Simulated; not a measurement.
# S6P2Tl2, r2SCAN: a self-consistent calculation at fixed positions

Program: an electronic-structure code (development build), plane waves with its own PAW datasets. The cell is strained, with displaced atoms. It was generated, and needn't be a real material.

## Input

Lengths are in Å, energies in eV and positions fractional. Keys for the starting density, mixing and convergence are left out.

```yaml
crystal:
  lattice:
    - [-0.236488, 7.006912, 0.015498]
    - [4.171494, -3.629403, 4.454255]
    - [3.86871, 3.357229, -4.39595]
  atoms:
    - { symbol: S, position: [0.539799, 0.293391, 0.301001] }
    - { symbol: S, position: [0.475764, 0.663831, 0.676009] }
    - { symbol: P, position: [0.354561, 0.326832, 0.665717] }
    - { symbol: P, position: [0.643623, 0.668322, 0.337085] }
    - { symbol: Tl, position: [0.963027, 0.736868, 0.763932] }
    - { symbol: Tl, position: [0.946326, 0.238333, 0.283073] }
    - { symbol: S, position: [0.512108, 0.249177, 0.755639] }
    - { symbol: S, position: [0.976259, 0.210297, 0.782198] }
    - { symbol: S, position: [0.509735, 0.805249, 0.279643] }
    - { symbol: S, position: [0.01811, 0.800308, 0.218096] }
kpoints:
  mp_grid: { grid: [3, 3, 3], shift: [0.5, 0.5, 0.0] }
magnetization:
  spin_polarized: false
scf:
  occupations: { method: fermi_dirac }
  lower_state_search: "off"
hamiltonian:
  pseudopotentials: { kind: paw }
  xc: r2scan
basis:
  ecutwfc: 500
```

## Result

- Free energy: -29872.9959 eV per cell, -2987.2996 eV per atom (its zero depends on the PAW datasets)
- Energy extrapolated to zero smearing: -29872.9958 eV per cell
- Valence electrons: 72
- k-points at the start of the run: 14
- Spin: not polarised

Electrons near each atom are the smooth valence density's integral over a sphere (radii in Å: S 1.32, P 1.39, Tl 1.40). The spheres may overlap, only waves up to 11 Å⁻¹ are summed, and the values aren't ionic charges.

| Atom | Electrons |
|---|---|
| S 1 | 5.37 |
| S 2 | 5.69 |
| P 3 | 5.73 |
| P 4 | 5.64 |
| Tl 5 | 11.13 |
| Tl 6 | 11.16 |
| S 7 | 5.65 |
| S 8 | 5.31 |
| S 9 | 5.58 |
| S 10 | 5.35 |

Long-wave Fourier components of the smooth valence density, as the integral over the cell of the density times exp(-iG·r), in electrons:

| h k l | d, Å | Re | Im |
|---|---|---|---|
| 0 1 0 | 5.995 | -3.04 | -1.00 |
| 0 0 1 | 5.906 | -7.52 | 0.00 |
| 1 0 0 | 5.505 | 6.66 | 7.05 |
| 1 -1 1 | 5.477 | 9.63 | 1.75 |
| 1 -1 0 | 5.459 | 7.42 | -0.78 |
| 1 0 1 | 5.105 | 12.7 | -0.11 |
| 0 1 -1 | 4.433 | 7.99 | 5.34 |
| 0 1 1 | 4.013 | -2.76 | -2.09 |
| 2 -1 1 | 3.497 | 11.7 | 4.44 |
| 1 -2 1 | 3.451 | -3.49 | -0.32 |
| 1 0 -1 | 3.431 | 0.66 | -0.81 |
| 1 1 0 | 3.369 | 3.97 | 0.76 |
| 1 -2 0 | 3.337 | -11.5 | -2.32 |
| 1 -1 2 | 3.325 | -3.21 | -0.14 |

This state isn't known to be the ground state.
